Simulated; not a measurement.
# Si2Pt2Tl, PBE: a self-consistent calculation at fixed positions

Program: an electronic-structure code (development build), plane waves with its own PAW datasets. The cell is a known structure type with other elements put in, at an estimated volume. It was generated, and needn't be a real material.

## Input

Lengths are in Å, energies in eV and positions fractional. Keys for the starting density, mixing and convergence are left out.

```yaml
crystal:
  lattice:
    - [0.0, 4.292992, 0.0]
    - [4.292992, 0.0, 0.0]
    - [2.146496, 2.146496, -4.920853]
  atoms:
    - { symbol: Si, position: [0.375, 0.375, 0.25] }
    - { symbol: Si, position: [0.625, 0.625, 0.75] }
    - { symbol: Pt, position: [0.75, 0.25, 0.5] }
    - { symbol: Pt, position: [0.25, 0.75, 0.5] }
    - { symbol: Tl, position: [0.0, 0.0, 0.0] }
kpoints:
  mp_grid: { grid: [5, 5, 4], shift: [0.0, 0.0, 0.5] }
magnetization:
  spin_polarized: false
scf:
  occupations: { method: fermi_dirac }
  lower_state_search: "off"
hamiltonian:
  pseudopotentials: { kind: paw }
  xc: pbe
basis:
  ecutwfc: 420
```

## Result

- Free energy: -37763.5076 eV per cell, -7552.7015 eV per atom (its zero depends on the PAW datasets)
- Energy extrapolated to zero smearing: -37763.4799 eV per cell
- Valence electrons: 57
- k-points at the start of the run: 30
- Spin: not polarised

Electrons near each atom are the smooth valence density's integral over a sphere (radii in Å: Si 1.40, Pt 1.40, Tl 1.40). The spheres may overlap, only waves up to 11 Å⁻¹ are summed, and the values aren't ionic charges.

| Atom | Electrons |
|---|---|
| Si 1 | 3.60 |
| Si 2 | 3.60 |
| Pt 3 | 17.12 |
| Pt 4 | 17.12 |
| Tl 5 | 11.26 |

Long-wave Fourier components of the smooth valence density, as its integral over the cell times exp(-iG·r), in electrons:

| h k l | d, Å | Re | Im |
|---|---|---|---|
| 0 0 1 | 4.921 | -19.5 | 0.00 |
| 0 1 0 | 3.935 | 6.13 | 0.00 |
| 0 1 1 | 3.935 | 6.13 | 0.00 |
| 1 0 0 | 3.935 | 6.13 | 0.00 |
| 1 0 1 | 3.935 | 6.13 | 0.00 |
| 1 1 1 | 3.036 | -12.8 | 0.00 |
| 1 -1 0 | 3.036 | -12.8 | 0.00 |
| 0 1 2 | 2.607 | 6.71 | 0.00 |
| 0 1 -1 | 2.607 | 6.71 | 0.00 |
| 1 0 2 | 2.607 | 6.71 | 0.00 |
| 1 0 -1 | 2.607 | 6.71 | 0.00 |
| 1 1 0 | 2.584 | 24.3 | 0.00 |
| 1 1 2 | 2.584 | 24.3 | 0.00 |
| 1 -1 1 | 2.584 | 24.3 | 0.00 |

This state isn't known to be the ground state.
